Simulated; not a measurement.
# LaP, Hartree-Fock: a self-consistent calculation at fixed positions

Program: an electronic-structure code (development build), plane waves with its own PAW datasets. The cell is a known structure type with other elements put in, at an estimated volume. It was generated, and needn't be a real material.

## Input

Lengths are in Å, energies in eV and positions fractional. Keys for the starting density, mixing and convergence are left out.

```yaml
crystal:
  lattice:
    - [0.0, 2.834175, 2.834175]
    - [2.834175, 0.0, 2.834175]
    - [2.834175, 2.834175, 0.0]
  atoms:
    - { symbol: La, position: [0.0, 0.0, 0.0] }
    - { symbol: P, position: [0.5, 0.5, 0.5] }
kpoints:
  mp_grid: { grid: [3, 3, 3], shift: [0, 0, 0] }
magnetization:
  spin_polarized: false
scf:
  occupations: { method: fermi_dirac, width: 0.0346 }
hamiltonian:
  pseudopotentials: { kind: paw }
  xc: hf
basis:
  ecutwfc: 420
```

## Result

The hybrid ran on the mesh above. Its free energy and density were then corrected to a 6×6×6 mesh, by adding the change that a PBE run showed between the two meshes.

- Free energy: -6924.4764 eV per cell, -3462.2382 eV per atom (its zero depends on the PAW datasets)
- Valence electrons: 16
- k-points at the start of the run: 4
- Spin: not polarised

Electrons near each atom are the smooth valence density's integral over a sphere (radii in Å: La 1.40, P 1.39). The spheres may overlap, only waves up to 11 Å⁻¹ are summed, and the values aren't ionic charges.

| Atom | Electrons |
|---|---|
| La 1 | 8.19 |
| P 2 | 5.07 |

Long-wave Fourier components of the smooth valence density, as its integral over the cell times exp(-iG·r), in electrons:

| h k l | d, Å | Re | Im |
|---|---|---|---|
| 0 0 1 | 3.273 | 2.18 | 0.00 |
| 0 1 0 | 3.273 | 2.18 | 0.00 |
| 1 0 0 | 3.273 | 2.18 | 0.00 |
| 1 1 1 | 3.273 | 2.18 | 0.00 |
| 0 1 1 | 2.834 | 5.36 | 0.00 |
| 1 0 1 | 2.834 | 5.36 | 0.00 |
| 1 1 0 | 2.834 | 5.36 | 0.00 |
| 1 2 1 | 2.004 | 1.67 | 0.00 |
| 2 1 1 | 2.004 | 1.67 | 0.00 |
| 0 1 -1 | 2.004 | 1.67 | 0.00 |
| 1 0 -1 | 2.004 | 1.67 | 0.00 |
| 1 1 2 | 2.004 | 1.67 | 0.00 |
| 1 -1 0 | 2.004 | 1.67 | 0.00 |
| 0 1 2 | 1.709 | 0.79 | 0.00 |

This state isn't known to be the ground state.
